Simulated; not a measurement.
# As12C4, PBE: a self-consistent calculation at fixed positions

Program: an electronic-structure code (development build), plane waves with its own PAW datasets. The cell is a known structure type with other elements put in, at an estimated volume. It was generated, and needn't be a real material.

## Input

Lengths are in Å, energies in eV and positions fractional. Keys for the starting density, mixing and convergence are left out.

```yaml
crystal:
  lattice:
    - [7.509341, 0.0, 0.0]
    - [0.0, 4.76699, 0.0]
    - [-2.832606, 0.0, 8.833129]
  atoms:
    - { symbol: As, position: [0.33231, 0.24894, 0.21238] }
    - { symbol: As, position: [0.66769, 0.74894, 0.28762] }
    - { symbol: As, position: [0.66769, 0.75106, 0.78762] }
    - { symbol: As, position: [0.33231, 0.25106, 0.71238] }
    - { symbol: As, position: [0.33029, 0.74521, 0.95125] }
    - { symbol: As, position: [0.66971, 0.24521, 0.54875] }
    - { symbol: As, position: [0.66971, 0.25479, 0.04875] }
    - { symbol: As, position: [0.33029, 0.75479, 0.45125] }
    - { symbol: As, position: [0.00099, 0.22956, 0.88136] }
    - { symbol: As, position: [0.99901, 0.72956, 0.61864] }
    - { symbol: As, position: [0.99901, 0.77044, 0.11864] }
    - { symbol: As, position: [0.00099, 0.27044, 0.38136] }
    - { symbol: C, position: [0.19793, 0.99784, 0.04907] }
    - { symbol: C, position: [0.80207, 0.49784, 0.45093] }
    - { symbol: C, position: [0.80207, 0.00216, 0.95093] }
    - { symbol: C, position: [0.19793, 0.50216, 0.54907] }
kpoints:
  mp_grid: { grid: [3, 4, 2], shift: [0.0, 0.5, 0.5] }
magnetization:
  spin_polarized: false
scf:
  occupations: { method: fermi_dirac }
  lower_state_search: "off"
hamiltonian:
  pseudopotentials: { kind: paw }
  xc: pbe
basis:
  ecutwfc: 420
```

## Result

- Free energy: -59263.3326 eV per cell, -3703.9583 eV per atom (its zero depends on the PAW datasets)
- Energy extrapolated to zero smearing: -59263.1442 eV per cell
- Valence electrons: 196
- k-points at the start of the run: 6
- Spin: not polarised

Electrons near each atom are the smooth valence density's integral over a sphere (radii in Å: As 1.40, C 1.06). The spheres may overlap, only waves up to 11 Å⁻¹ are summed, and the values aren't ionic charges.

| Atom | Electrons |
|---|---|
| As 1 | 13.88 |
| As 2 | 13.88 |
| As 3 | 13.88 |
| As 4 | 13.88 |
| As 5 | 13.88 |
| As 6 | 13.88 |
| As 7 | 13.88 |
| As 8 | 13.88 |
| As 9 | 13.91 |
| As 10 | 13.91 |
| As 11 | 13.91 |
| As 12 | 13.91 |
| C 13 | 3.88 |
| C 14 | 3.88 |
| C 15 | 3.88 |
| C 16 | 3.88 |

Long-wave Fourier components of the smooth valence density, as its integral over the cell times exp(-iG·r), in electrons:

| h k l | d, Å | Re | Im |
|---|---|---|---|
| 1 0 0 | 7.151 | 5.77 | 0.00 |
| 0 0 2 | 4.417 | 10.4 | 0.00 |
| 1 0 -2 | 4.407 | 10.5 | 0.00 |
| 0 1 1 | 4.195 | 14.6 | 0.00 |
| 0 1 -1 | 4.195 | 14.6 | 0.00 |
| 1 1 0 | 3.966 | 0.13 | 0.00 |
| 1 -1 0 | 3.966 | -0.13 | 0.00 |
| 1 1 -1 | 3.872 | 12.3 | 0.00 |
| 1 -1 -1 | 3.872 | 12.3 | 0.00 |
| 2 0 0 | 3.575 | -10.5 | 0.00 |
| 1 1 1 | 3.409 | 4.25 | 0.00 |
| 1 -1 1 | 3.409 | 4.25 | 0.00 |
| 1 0 2 | 3.330 | 7.18 | 0.00 |
| 2 0 -2 | 3.318 | 4.67 | 0.00 |

This state isn't known to be the ground state.
